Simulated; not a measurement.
# S7SeYb4Cd2, a composed functional: a self-consistent calculation at fixed positions

Program: an electronic-structure code (development build), plane waves with its own PAW datasets. The cell is a crystal's, with a point defect. It was generated, and needn't be a real material.

## Input

Lengths are in Å, energies in eV and positions fractional. Keys for the starting density, mixing and convergence are left out.

```yaml
crystal:
  lattice:
    - [-0.055593, 5.698318, 5.733611]
    - [5.716477, -0.129153, 5.80717]
    - [5.589562, 5.644962, -0.002238]
  atoms:
    - { symbol: S, position: [0.379295, 0.380338, 0.387561] }
    - { symbol: S, position: [0.384713, 0.885157, 0.839406] }
    - { symbol: Se, position: [0.334829, 0.405354, 0.852481] }
    - { symbol: S, position: [0.873519, 0.372263, 0.858505] }
    - { symbol: S, position: [0.868482, 0.370672, 0.39467] }
    - { symbol: S, position: [0.893748, 0.858269, 0.872718] }
    - { symbol: S, position: [0.392355, 0.872066, 0.353638] }
    - { symbol: S, position: [0.837727, 0.900857, 0.396783] }
    - { symbol: Yb, position: [0.624521, 0.605043, 0.642162] }
    - { symbol: Yb, position: [0.1297, 0.62234, 0.634213] }
    - { symbol: Yb, position: [0.613455, 0.617287, 0.159093] }
    - { symbol: Yb, position: [0.632156, 0.124661, 0.582335] }
    - { symbol: Cd, position: [0.032839, 0.999497, 0.964081] }
    - { symbol: Cd, position: [0.239282, 0.253459, 0.21523] }
kpoints:
  mp_grid: { grid: [3, 3, 3], shift: [0.5, 0.5, 0.0] }
magnetization:
  spin_polarized: false
scf:
  occupations: { method: fermi_dirac }
  lower_state_search: "off"
hamiltonian:
  pseudopotentials: { kind: paw }
  xc: { exchange: rpw86, correlation: lda }
basis:
  ecutwfc: 420
```

## Result

- Free energy: -84588.1983 eV per cell, -6042.0142 eV per atom (its zero depends on the PAW datasets)
- Energy extrapolated to zero smearing: -84587.7986 eV per cell
- Valence electrons: 194
- k-points at the start of the run: 14
- Spin: not polarised

Electrons near each atom are the smooth valence density's integral over a sphere (radii in Å: S 1.32, Se 1.40, Yb 1.40, Cd 1.40). The spheres may overlap, only waves up to 11 Å⁻¹ are summed, and the values aren't ionic charges.

| Atom | Electrons |
|---|---|
| S 1 | 5.40 |
| S 2 | 5.43 |
| Se 3 | 15.33 |
| S 4 | 5.35 |
| S 5 | 5.41 |
| S 6 | 5.34 |
| S 7 | 5.37 |
| S 8 | 5.43 |
| Yb 9 | 21.95 |
| Yb 10 | 22.06 |
| Yb 11 | 21.93 |
| Yb 12 | 22.10 |
| Cd 13 | 18.79 |
| Cd 14 | 18.75 |

Long-wave Fourier components of the smooth valence density, as its integral over the cell times exp(-iG·r), in electrons:

| h k l | d, Å | Re | Im |
|---|---|---|---|
| 0 1 0 | 6.743 | -23.8 | 4.51 |
| 1 0 0 | 6.629 | -17.7 | 0.11 |
| 0 0 1 | 6.545 | -10.3 | 21.9 |
| 1 1 1 | 6.542 | -24.6 | -8.19 |
| 1 1 0 | 5.771 | 4.61 | 5.40 |
| 1 0 1 | 5.734 | 14.7 | -12.5 |
| 0 1 1 | 5.678 | -3.90 | -9.65 |
| 1 -1 0 | 4.100 | 38.2 | 4.77 |
| 0 1 -1 | 4.094 | 23.0 | 3.80 |
| 1 2 1 | 4.072 | 40.5 | -6.04 |
| 2 1 1 | 4.041 | 37.5 | 14.4 |
| 1 0 -1 | 4.023 | 20.8 | -22.6 |
| 1 1 2 | 3.972 | 19.1 | 24.3 |
| 1 2 0 | 3.507 | 37.6 | 32.7 |

This state isn't known to be the ground state.
